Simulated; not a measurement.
# Ba2I2F2, HSE06: a self-consistent calculation at fixed positions

Program: an electronic-structure code (development build), plane waves with its own PAW datasets. The cell is strained, with displaced atoms. It was generated, and needn't be a real material.

## Input

Lengths are in Å, energies in eV and positions fractional. Keys for the starting density, mixing and convergence are left out.

```yaml
crystal:
  lattice:
    - [4.692375, 0.004239, 0.093722]
    - [0.004239, 4.541464, 0.019526]
    - [0.160339, 0.033405, 8.021565]
  atoms:
    - { symbol: Ba, position: [0.241075, 0.278048, 0.169892] }
    - { symbol: Ba, position: [0.800673, 0.748949, 0.842595] }
    - { symbol: I, position: [0.252652, 0.25377, 0.662634] }
    - { symbol: I, position: [0.733085, 0.753584, 0.360952] }
    - { symbol: F, position: [0.8196, 0.241649, 0.016679] }
    - { symbol: F, position: [0.23831, 0.766079, 0.013438] }
kpoints:
  mp_grid: { grid: [3, 3, 1], shift: [0, 0, 0] }
magnetization:
  spin_polarized: false
scf:
  occupations: { method: methfessel_paxton, width: 0.0151 }
hamiltonian:
  pseudopotentials: { kind: paw }
  xc: hse06
basis:
  ecutwfc: 420
```

## Result

The hybrid ran on the mesh above. Its free energy and density were then corrected to a 4×4×3 mesh, by adding the change that a PBE run showed between the two meshes.

- Free energy: -28572.2557 eV per cell, -4762.0426 eV per atom (its zero depends on the PAW datasets)
- Valence electrons: 68
- k-points at the start of the run: 5
- Spin: not polarised

Electrons near each atom are the smooth valence density's integral over a sphere (radii in Å: Ba 1.40, I 1.40, F 0.96). The spheres may overlap, only waves up to 11 Å⁻¹ are summed, and the values aren't ionic charges.

| Atom | Electrons |
|---|---|
| Ba 1 | 7.37 |
| Ba 2 | 7.34 |
| I 3 | 15.18 |
| I 4 | 15.17 |
| F 5 | 6.76 |
| F 6 | 6.75 |

Long-wave Fourier components of the smooth valence density, as the integral over the cell of the density times exp(-iG·r), in electrons:

| h k l | d, Å | Re | Im |
|---|---|---|---|
| 0 0 1 | 8.017 | 3.83 | -0.30 |
| 1 0 0 | 4.690 | 3.83 | -0.97 |
| 0 1 0 | 4.541 | -0.10 | 0.06 |
| 1 0 1 | 4.120 | 16.9 | -0.19 |
| 0 0 2 | 4.008 | -0.57 | -0.78 |
| 1 0 -1 | 3.979 | -6.57 | -3.49 |
| 0 1 1 | 3.966 | 11.8 | -0.93 |
| 0 1 -1 | 3.937 | -10.8 | -1.34 |
| 1 1 0 | 3.265 | -18.2 | -1.13 |
| 1 -1 0 | 3.260 | 18.4 | 2.85 |
| 1 0 2 | 3.109 | -23.2 | 2.35 |
| 1 1 1 | 3.060 | 17.4 | -2.78 |
| 1 -1 1 | 3.043 | -16.0 | 2.27 |
| 0 1 2 | 3.018 | -24.1 | 4.12 |

This state isn't known to be the ground state.
